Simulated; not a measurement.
# SnF2H4N2, r2SCAN: a self-consistent calculation at fixed positions

Program: an electronic-structure code (development build), plane waves with its own PAW datasets. The cell is a crystal's, with a point defect. It was generated, and needn't be a real material.

## Input

Lengths are in Å, energies in eV and positions fractional. Keys for the starting density, mixing and convergence are left out.

```yaml
crystal:
  lattice:
    - [-0.009671, 3.258094, 0.029092]
    - [5.337701, -1.644964, -0.026539]
    - [1.372552, -0.047518, -4.848062]
  atoms:
    - { symbol: Sn, position: [0.998139, 0.99906, 0.989263] }
    - { symbol: F, position: [0.87572, 0.769034, 0.75383] }
    - { symbol: F, position: [0.109865, 0.229009, 0.241573] }
    - { symbol: H, position: [0.622722, 0.214204, 0.766209] }
    - { symbol: "N", position: [0.392022, 0.792769, 0.222967] }
    - { symbol: H, position: [0.6191, 0.226258, 0.560213] }
    - { symbol: H, position: [0.404674, 0.799571, 0.430527] }
    - { symbol: "N", position: [0.696199, 0.373181, 0.774378] }
    - { symbol: H, position: [0.301834, 0.601076, 0.232697] }
kpoints:
  mp_grid: { grid: [6, 4, 4], shift: [0.0, 0.5, 0.0] }
magnetization:
  spin_polarized: false
scf:
  occupations: { method: fermi_dirac }
  lower_state_search: "off"
hamiltonian:
  pseudopotentials: { kind: paw }
  xc: r2scan
total_charge: 1
basis:
  ecutwfc: 500
```

## Result

- Free energy: -8489.6086 eV per cell, -943.2898 eV per atom (its zero depends on the PAW datasets)
- Energy extrapolated to zero smearing: -8489.5666 eV per cell
- Valence electrons: 41
- k-points at the start of the run: 48
- Spin: not polarised

Electrons near each atom are the smooth valence density's integral over a sphere (radii in Å: Sn 1.40, F 0.96, H 0.66, N 1.02). The spheres may overlap, only waves up to 11 Å⁻¹ are summed, and the values aren't ionic charges.

| Atom | Electrons |
|---|---|
| Sn 1 | 12.45 |
| F 2 | 6.68 |
| F 3 | 6.67 |
| H 4 | 1.40 |
| N 5 | 5.25 |
| H 6 | 0.51 |
| H 7 | 0.85 |
| N 8 | 4.77 |
| H 9 | 0.94 |

Long-wave Fourier components of the smooth valence density, as its integral over the cell times exp(-iG·r), in electrons:

| h k l | d, Å | Re | Im |
|---|---|---|---|
| 0 1 0 | 5.128 | 10.6 | 0.93 |
| 0 0 1 | 4.844 | 11.4 | 0.51 |
| 0 1 1 | 4.133 | 5.44 | -2.57 |
| 0 1 -1 | 3.120 | 11.9 | 2.37 |
| 1 -1 0 | 3.106 | 10.8 | -0.40 |
| 1 0 0 | 3.104 | 11.2 | 1.42 |
| 1 -1 -1 | 2.742 | -4.60 | -1.60 |
| 1 0 1 | 2.696 | -5.06 | 1.44 |
| 0 2 1 | 2.578 | 3.00 | 2.79 |
| 0 2 0 | 2.564 | -6.38 | 3.86 |
| 1 0 -1 | 2.538 | 19.2 | -1.33 |
| 1 -1 1 | 2.503 | 18.4 | 1.68 |
| 0 1 2 | 2.467 | 7.18 | -0.30 |
| 0 0 2 | 2.422 | -8.30 | 0.51 |

This state isn't known to be the ground state.
